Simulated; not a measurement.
# Si2Se2Hf2, PBE: a self-consistent calculation at fixed positions

Program: an electronic-structure code (development build), plane waves with its own PAW datasets. The cell is a known structure type with other elements put in, at an estimated volume. It was generated, and needn't be a real material.

## Input

Lengths are in Å, energies in eV and positions fractional. Keys for the starting density, mixing and convergence are left out.

```yaml
crystal:
  lattice:
    - [3.599455, 0.0, 0.0]
    - [0.0, 3.599455, 0.0]
    - [0.0, 0.0, 8.180579]
  atoms:
    - { symbol: Si, position: [0.0, 0.0, 0.0] }
    - { symbol: Si, position: [0.5, 0.5, 0.0] }
    - { symbol: Se, position: [0.0, 0.5, 0.615] }
    - { symbol: Se, position: [0.5, 0.0, 0.385] }
    - { symbol: Hf, position: [0.0, 0.5, 0.269] }
    - { symbol: Hf, position: [0.5, 0.0, 0.731] }
kpoints:
  mp_grid: { grid: [5, 5, 3], shift: [0.0, 0.0, 0.5] }
magnetization:
  spin_polarized: false
scf:
  occupations: { method: fermi_dirac }
  lower_state_search: "off"
hamiltonian:
  pseudopotentials: { kind: paw }
  xc: pbe
basis:
  ecutwfc: 420
```

## Result

- Free energy: -43658.1735 eV per cell, -7276.3622 eV per atom (its zero depends on the PAW datasets)
- Energy extrapolated to zero smearing: -43658.1387 eV per cell
- Valence electrons: 92
- k-points at the start of the run: 12
- Spin: not polarised

Electrons near each atom are the smooth valence density's integral over a sphere (radii in Å: Si 1.40, Se 1.40, Hf 1.40). The spheres may overlap, only waves up to 11 Å⁻¹ are summed, and the values aren't ionic charges.

| Atom | Electrons |
|---|---|
| Si 1 | 3.53 |
| Si 2 | 3.53 |
| Se 3 | 15.32 |
| Se 4 | 15.32 |
| Hf 5 | 24.05 |
| Hf 6 | 24.05 |

Long-wave Fourier components of the smooth valence density, as its integral over the cell times exp(-iG·r), in electrons:

| h k l | d, Å | Re | Im |
|---|---|---|---|
| 0 0 1 | 8.181 | -21.6 | 0.00 |
| 0 0 2 | 4.090 | -32.5 | 0.00 |
| 0 1 1 | 3.295 | 0.00 | 21.3 |
| 0 1 -1 | 3.295 | 0.00 | -21.3 |
| 1 0 1 | 3.295 | 0.00 | -21.3 |
| 1 0 -1 | 3.295 | 0.00 | 21.3 |
| 0 0 3 | 2.727 | 24.2 | 0.00 |
| 0 1 2 | 2.702 | 0.00 | 12.6 |
| 0 1 -2 | 2.702 | 0.00 | -12.6 |
| 1 0 2 | 2.702 | 0.00 | -12.6 |
| 1 0 -2 | 2.702 | 0.00 | 12.6 |
| 1 1 0 | 2.545 | -49.0 | 0.00 |
| 1 -1 0 | 2.545 | -49.0 | 0.00 |
| 1 1 1 | 2.430 | 18.5 | 0.00 |

This state isn't known to be the ground state.
